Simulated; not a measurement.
# Ba2S4, PBEsol: a self-consistent calculation at fixed positions

Program: an electronic-structure code (development build), plane waves with its own PAW datasets. The cell matches entry 2106695 of the Crystallography Open Database, at 1.035 times its volume per atom.

## Input

Lengths are in Å, energies in eV and positions fractional. Keys for the starting density, mixing and convergence are left out.

```yaml
crystal:
  lattice:
    - [4.70268664, 2.39508807, 0.0]
    - [4.70268664, -2.39508807, 0.0]
    - [4.32203149, 0.0, -8.00343761]
  atoms:
    - { symbol: Ba, position: [0.1446, 0.8554, 0.75] }
    - { symbol: Ba, position: [0.8554, 0.1446, 0.25] }
    - { symbol: S, position: [0.5148, 0.8058, 0.9794] }
    - { symbol: S, position: [0.1942, 0.4852, 0.5206] }
    - { symbol: S, position: [0.4852, 0.1942, 0.0206] }
    - { symbol: S, position: [0.8058, 0.5148, 0.4794] }
kpoints:
  mp_grid: { grid: [4, 4, 3], shift: [0.0, 0.0, 0.0] }
magnetization:
  spin_polarized: false
scf:
  occupations: { method: gaussian, width: 0.072 }
  lower_state_search: "off"
hamiltonian:
  pseudopotentials: { kind: paw }
  xc: pbesol
basis:
  ecutwfc: 420
```

## Result

- Free energy: -15273.6336 eV per cell, -2545.6056 eV per atom (its zero depends on the PAW datasets)
- Energy extrapolated to zero smearing: -15273.6336 eV per cell
- Valence electrons: 44
- k-points at the start of the run: 17
- Spin: not polarised

Electrons near each atom are the smooth valence density's integral over a sphere (radii in Å: Ba 1.40, S 1.32). The spheres may overlap, only waves up to 11 Å⁻¹ are summed, and the values aren't ionic charges.

| Atom | Electrons |
|---|---|
| Ba 1 | 7.35 |
| Ba 2 | 7.35 |
| S 3 | 5.33 |
| S 4 | 5.33 |
| S 5 | 5.33 |
| S 6 | 5.33 |

Long-wave Fourier components of the smooth valence density, as its integral over the cell times exp(-iG·r), in electrons:

| h k l | d, Å | Re | Im |
|---|---|---|---|
| 0 1 0 | 4.146 | 1.55 | 0.00 |
| 1 0 0 | 4.146 | 1.55 | 0.00 |
| 1 1 0 | 4.138 | 4.01 | 0.00 |
| 0 1 1 | 4.101 | 1.00 | 0.00 |
| 1 0 1 | 4.101 | -1.00 | 0.00 |
| 0 0 2 | 4.002 | 4.24 | 0.00 |
| 1 1 2 | 3.970 | -13.0 | 0.00 |
| 0 1 -1 | 3.368 | 15.4 | 0.00 |
| 1 0 -1 | 3.368 | -15.4 | 0.00 |
| 0 1 2 | 3.298 | -10.3 | 0.00 |
| 1 0 2 | 3.298 | -10.3 | 0.00 |
| 1 2 1 | 2.603 | -2.05 | 0.00 |
| 2 1 1 | 2.603 | 2.05 | 0.00 |
| 0 1 -2 | 2.588 | -4.32 | 0.00 |

This state isn't known to be the ground state.
